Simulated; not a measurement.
# Ta, PBE: a self-consistent calculation at fixed positions

Program: an electronic-structure code (development build), plane waves with its own PAW datasets. The system is an isolated atom, molecule or cluster in a periodic box.

## Input

Lengths are in Å, energies in eV and positions fractional. Keys for the starting density, mixing and convergence are left out.

```yaml
crystal:
  lattice:
    - [9.781655, 0.0, 0.0]
    - [0.0, 9.336167, 0.0]
    - [0.0, 0.0, 9.183329]
  atoms:
    - { symbol: Ta, position: [0.5, 0.5, 0.5], spin: 3.0 }
kpoints:
  mp_grid: { grid: [1, 1, 1], shift: [0.0, 0.0, 0.0] }
magnetization:
  spin_polarized: true
scf:
  occupations: { method: fermi_dirac }
hamiltonian:
  pseudopotentials: { kind: paw }
  xc: pbe
basis:
  ecutwfc: 420
```

## Result

- Free energy: -9924.1610 eV per cell, -9924.1610 eV per atom (its zero depends on the PAW datasets)
- Energy extrapolated to zero smearing: -9924.1009 eV per cell
- Valence electrons: 13
- k-points at the start of the run: 1 (the crystal's symmetry wasn't imposed)
- Spin: collinear
- Total spin moment of the cell: about 3.0 μB

Electrons near each atom are the smooth valence density's integral over a sphere (radii in Å: Ta 1.40). The spheres may overlap, only waves up to 11 Å⁻¹ are summed, and the values aren't ionic charges. The spin moments are the program's own, from other spheres that don't overlap.

| Atom | Electrons | Spin moment, μB |
|---|---|---|
| Ta 1 | 10.73 | 3.01 |

Long-wave Fourier components of the smooth valence density, as its integral over the cell times exp(-iG·r), in electrons:

| h k l | d, Å | Re | Im |
|---|---|---|---|
| 1 0 0 | 9.782 | -12.0 | 0.00 |
| 0 1 0 | 9.336 | -11.9 | 0.00 |
| 0 0 1 | 9.183 | -11.8 | 0.00 |
| 1 1 0 | 6.754 | 11.0 | 0.00 |
| 1 -1 0 | 6.754 | 11.0 | 0.00 |
| 1 0 1 | 6.695 | 11.0 | 0.00 |
| 1 0 -1 | 6.695 | 11.0 | 0.00 |
| 0 1 1 | 6.547 | 10.9 | 0.00 |
| 0 1 -1 | 6.547 | 10.9 | 0.00 |
| 1 1 1 | 5.441 | -10.1 | 0.00 |
| 1 1 -1 | 5.441 | -10.1 | 0.00 |
| 1 -1 1 | 5.441 | -10.1 | 0.00 |
| 1 -1 -1 | 5.441 | -10.1 | 0.00 |
| 2 0 0 | 4.891 | 9.63 | 0.00 |

This state isn't known to be the ground state.
